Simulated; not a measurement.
# ThN, r2SCAN: a self-consistent calculation at fixed positions

Program: an electronic-structure code (development build), plane waves with its own PAW datasets. The cell matches entry 1538279 of the Crystallography Open Database, at 0.983 times its volume per atom.

## Input

Lengths are in Å, energies in eV and positions fractional. Keys for the starting density, mixing and convergence are left out.

```yaml
crystal:
  lattice:
    - [0.0, 2.5605698, 2.5605698]
    - [2.5605698, 0.0, 2.5605698]
    - [2.5605698, 2.5605698, 0.0]
  atoms:
    - { symbol: Th, position: [0.5, 0.5, 0.5] }
    - { symbol: "N", position: [0.0, 0.0, 0.0] }
kpoints:
  mp_grid: { grid: [6, 6, 6], shift: [0.0, 0.0, 0.0] }
magnetization:
  spin_polarized: false
scf:
  occupations: { method: fermi_dirac, width: 0.1021 }
  lower_state_search: "off"
hamiltonian:
  pseudopotentials: { kind: paw }
  xc: r2scan
basis:
  ecutwfc: 500
```

## Result

- Free energy: -13632.8682 eV per cell, -6816.4341 eV per atom (its zero depends on the PAW datasets)
- Energy extrapolated to zero smearing: -13632.8609 eV per cell
- Valence electrons: 17
- k-points at the start of the run: 16
- Spin: not polarised

Electrons near each atom are the smooth valence density's integral over a sphere (radii in Å: Th 1.40, N 1.02). The spheres may overlap, only waves up to 11 Å⁻¹ are summed, and the values aren't ionic charges.

| Atom | Electrons |
|---|---|
| Th 1 | 8.68 |
| N 2 | 4.91 |

Long-wave Fourier components of the smooth valence density, as its integral over the cell times exp(-iG·r), in electrons:

| h k l | d, Å | Re | Im |
|---|---|---|---|
| 0 0 1 | 2.957 | -0.27 | 0.00 |
| 0 1 0 | 2.957 | -0.27 | 0.00 |
| 1 0 0 | 2.957 | -0.27 | 0.00 |
| 1 1 1 | 2.957 | -0.27 | 0.00 |
| 0 1 1 | 2.561 | 5.66 | 0.00 |
| 1 0 1 | 2.561 | 5.66 | 0.00 |
| 1 1 0 | 2.561 | 5.66 | 0.00 |
| 1 2 1 | 1.811 | 2.17 | 0.00 |
| 2 1 1 | 1.811 | 2.17 | 0.00 |
| 0 1 -1 | 1.811 | 2.17 | 0.00 |
| 1 0 -1 | 1.811 | 2.17 | 0.00 |
| 1 1 2 | 1.811 | 2.17 | 0.00 |
| 1 -1 0 | 1.811 | 2.17 | 0.00 |
| 0 1 2 | 1.544 | 1.17 | 0.00 |

This state isn't known to be the ground state.
